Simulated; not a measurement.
# I4F4O8, PBE: a self-consistent calculation at fixed positions

Program: an electronic-structure code (development build), plane waves with its own PAW datasets. The cell matches entry 4320644 of the Crystallography Open Database, at 1.033 times its volume per atom.

## Input

Lengths are in Å, energies in eV and positions fractional. Keys for the starting density, mixing and convergence are left out.

```yaml
crystal:
  lattice:
    - [5.501041, 0.0, 0.0]
    - [0.0, 5.728482, 0.0]
    - [0.0, 0.0, 7.77343]
  atoms:
    - { symbol: I, position: [0.20529, 0.6001, 0.16435] }
    - { symbol: I, position: [0.29471, 0.3999, 0.66435] }
    - { symbol: I, position: [0.70529, 0.8999, 0.83565] }
    - { symbol: I, position: [0.79471, 0.1001, 0.33565] }
    - { symbol: F, position: [0.3659, 0.3221, 0.0846] }
    - { symbol: F, position: [0.1341, 0.6779, 0.5846] }
    - { symbol: F, position: [0.8659, 0.1779, 0.9154] }
    - { symbol: F, position: [0.6341, 0.8221, 0.4154] }
    - { symbol: O, position: [0.9369, 0.4463, 0.2431] }
    - { symbol: O, position: [0.5631, 0.5537, 0.7431] }
    - { symbol: O, position: [0.4369, 0.0537, 0.7569] }
    - { symbol: O, position: [0.0631, 0.9463, 0.2569] }
    - { symbol: O, position: [0.1046, 0.6642, 0.9502] }
    - { symbol: O, position: [0.3954, 0.3358, 0.4502] }
    - { symbol: O, position: [0.6046, 0.8358, 0.0498] }
    - { symbol: O, position: [0.8954, 0.1642, 0.5498] }
kpoints:
  mp_grid: { grid: [3, 3, 3], shift: [0.5, 0.5, 0.5] }
magnetization:
  spin_polarized: false
scf:
  occupations: { method: fermi_dirac }
  lower_state_search: "off"
hamiltonian:
  pseudopotentials: { kind: paw }
  xc: pbe
basis:
  ecutwfc: 420
```

## Result

- Free energy: -37803.8456 eV per cell, -2362.7403 eV per atom (its zero depends on the PAW datasets)
- Energy extrapolated to zero smearing: -37803.8456 eV per cell
- Valence electrons: 144
- k-points at the start of the run: 8
- Spin: not polarised

Electrons near each atom are the smooth valence density's integral over a sphere (radii in Å: I 1.40, F 0.96, O 0.95). The spheres may overlap, only waves up to 11 Å⁻¹ are summed, and the values aren't ionic charges.

| Atom | Electrons |
|---|---|
| I 1 | 15.76 |
| I 2 | 15.76 |
| I 3 | 15.76 |
| I 4 | 15.76 |
| F 5 | 6.71 |
| F 6 | 6.71 |
| F 7 | 6.71 |
| F 8 | 6.71 |
| O 9 | 5.73 |
| O 10 | 5.73 |
| O 11 | 5.73 |
| O 12 | 5.73 |
| O 13 | 5.71 |
| O 14 | 5.71 |
| O 15 | 5.71 |
| O 16 | 5.71 |

Long-wave Fourier components of the smooth valence density, as the integral over the cell of the density times exp(-iG·r), in electrons:

| h k l | d, Å | Re | Im |
|---|---|---|---|
| 0 1 1 | 4.612 | 0.00 | 13.0 |
| 0 1 -1 | 4.612 | 0.00 | 13.0 |
| 1 0 1 | 4.490 | 0.00 | -18.0 |
| 1 0 -1 | 4.490 | 0.00 | 18.0 |
| 1 1 0 | 3.968 | 0.00 | 43.6 |
| 1 -1 0 | 3.968 | 0.00 | 43.6 |
| 0 0 2 | 3.887 | -14.1 | 0.00 |
| 1 1 1 | 3.534 | -7.45 | -12.8 |
| 1 1 -1 | 3.534 | -7.45 | 12.8 |
| 1 -1 1 | 3.534 | -7.45 | 12.8 |
| 1 -1 -1 | 3.534 | -7.45 | -12.8 |
| 0 1 2 | 3.216 | 0.00 | 33.9 |
| 0 1 -2 | 3.216 | 0.00 | -33.9 |
| 1 0 2 | 3.174 | -41.8 | 0.00 |

This state isn't known to be the ground state.
